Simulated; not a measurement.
# SiKF6, PBE: a self-consistent calculation at fixed positions

Program: an electronic-structure code (development build), plane waves with its own PAW datasets. The cell is a known structure type with other elements put in, then strained and with its atoms displaced. It was generated, and needn't be a real material.

## Input

Lengths are in Å, energies in eV and positions fractional. Keys for the starting density, mixing and convergence are left out.

```yaml
crystal:
  lattice:
    - [4.732722, -0.04249, 0.067593]
    - [-0.702383, 4.710796, 0.039222]
    - [-0.58744, -0.708913, 4.623467]
  atoms:
    - { symbol: Si, position: [0.995069, 0.99474, 0.017093] }
    - { symbol: K, position: [0.49352, 0.48319, 0.507752] }
    - { symbol: F, position: [0.760509, 0.736082, 0.093139] }
    - { symbol: F, position: [0.079019, 0.752953, 0.743389] }
    - { symbol: F, position: [0.744982, 0.119159, 0.761968] }
    - { symbol: F, position: [0.195002, 0.248124, 0.916785] }
    - { symbol: F, position: [0.263115, 0.91604, 0.282072] }
    - { symbol: F, position: [0.909271, 0.269005, 0.234689] }
kpoints:
  mp_grid: { grid: [4, 4, 4], shift: [0.5, 0.5, 0.5] }
magnetization:
  spin_polarized: false
scf:
  occupations: { method: fermi_dirac }
  lower_state_search: "off"
hamiltonian:
  pseudopotentials: { kind: paw }
  xc: pbe
basis:
  ecutwfc: 420
```

## Result

- Free energy: -7027.8188 eV per cell, -878.4773 eV per atom (its zero depends on the PAW datasets)
- Energy extrapolated to zero smearing: -7027.7049 eV per cell
- Valence electrons: 55
- k-points at the start of the run: 32
- Spin: not polarised

Electrons near each atom are the smooth valence density's integral over a sphere (radii in Å: Si 1.40, K 1.40, F 0.96). The spheres may overlap, only waves up to 11 Å⁻¹ are summed, and the values aren't ionic charges.

| Atom | Electrons |
|---|---|
| Si 1 | 7.99 |
| K 2 | 7.83 |
| F 3 | 6.78 |
| F 4 | 6.70 |
| F 5 | 6.66 |
| F 6 | 6.81 |
| F 7 | 6.68 |
| F 8 | 6.73 |

Long-wave Fourier components of the smooth valence density, as its integral over the cell times exp(-iG·r), in electrons:

| h k l | d, Å | Re | Im |
|---|---|---|---|
| 0 1 0 | 4.657 | 4.31 | -1.72 |
| 0 0 1 | 4.639 | 5.56 | -0.10 |
| 1 0 0 | 4.635 | 8.01 | 0.56 |
| 1 -1 0 | 3.610 | 4.55 | -0.71 |
| 0 1 -1 | 3.548 | 4.46 | -1.25 |
| 1 0 -1 | 3.517 | 8.98 | 1.51 |
| 1 0 1 | 3.083 | 8.71 | 3.13 |
| 0 1 1 | 3.075 | 6.31 | -1.15 |
| 1 1 0 | 3.035 | 6.34 | -2.23 |
| 1 -1 1 | 2.860 | 4.24 | 2.84 |
| 1 -1 -1 | 2.838 | 5.24 | 2.93 |
| 1 1 -1 | 2.776 | 4.23 | -3.86 |
| 1 1 1 | 2.355 | -26.2 | 0.38 |
| 0 2 0 | 2.329 | -11.6 | 0.55 |

This state isn't known to be the ground state.
